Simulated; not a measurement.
# Ti2O2, PBE +U: a self-consistent calculation at fixed positions

Program: an electronic-structure code (development build), plane waves with its own PAW datasets. The cell is a known structure type with other elements put in, at an estimated volume. It was generated, and needn't be a real material.

## Input

Lengths are in Å, energies in eV and positions fractional. Keys for the starting density, mixing and convergence are left out.

```yaml
crystal:
  lattice:
    - [2.28829222, 2.28829222, 0.0]
    - [-2.28829222, 2.28829222, 0.0]
    - [0.0, 0.0, 4.57658443]
  atoms:
    - { symbol: Ti, position: [0.0, 0.0, 0.0], spin: 2.0 }
    - { symbol: Ti, position: [0.5, 0.5, 0.5], spin: -2.0 }
    - { symbol: O, position: [0.0, 0.0, 0.5] }
    - { symbol: O, position: [0.5, 0.5, 0.0] }
kpoints:
  mp_grid: { grid: [6, 6, 4], shift: [0.0, 0.0, 0.0] }
magnetization:
  spin_polarized: true
scf:
  occupations: { method: fermi_dirac }
hamiltonian:
  pseudopotentials: { kind: paw }
  xc: pbe
  hubbard:
    projectors: all-electron-ortho-atomic
    sites: [{ species: Ti, l: d, u_eff: 3.9 }]
basis:
  ecutwfc: 420
```

## Result

- Free energy: -6133.3120 eV per cell, -1533.3280 eV per atom (its zero depends on the PAW datasets)
- Energy extrapolated to zero smearing: -6133.3119 eV per cell
- Valence electrons: 36
- k-points at the start of the run: 76 (the crystal's symmetry wasn't imposed)
- Spin: collinear
- Total spin moment of the cell: about 0.0 μB

Electrons near each atom are the smooth valence density's integral over a sphere (radii in Å: Ti 1.40, O 0.95). The spheres may overlap, only waves up to 11 Å⁻¹ are summed, and the values aren't ionic charges. The spin moments are the program's own, from other spheres that don't overlap.

| Atom | Electrons | Spin moment, μB |
|---|---|---|
| Ti 1 | 10.85 | 1.40 |
| Ti 2 | 10.85 | -1.40 |
| O 3 | 5.71 | 0.00 |
| O 4 | 5.71 | 0.00 |

Long-wave Fourier components of the smooth valence density, as its integral over the cell times exp(-iG·r), in electrons:

| h k l | d, Å | Re | Im |
|---|---|---|---|
| 0 1 1 | 2.642 | 4.99 | 0.00 |
| 0 1 -1 | 2.642 | 4.99 | 0.00 |
| 1 0 1 | 2.642 | 4.97 | 0.00 |
| 1 0 -1 | 2.642 | 5.13 | 0.00 |
| 1 1 0 | 2.288 | 18.8 | 0.00 |
| 1 -1 0 | 2.288 | 18.8 | 0.00 |
| 0 0 2 | 2.288 | 18.6 | 0.00 |
| 0 2 0 | 1.618 | 11.1 | 0.00 |
| 2 0 0 | 1.618 | 11.5 | 0.00 |
| 1 1 2 | 1.618 | 11.1 | 0.00 |
| 1 1 -2 | 1.618 | 11.5 | 0.00 |
| 1 -1 2 | 1.618 | 11.1 | 0.00 |
| 1 -1 -2 | 1.618 | 11.5 | 0.00 |
| 1 2 1 | 1.380 | 1.89 | 0.00 |

This state isn't known to be the ground state.
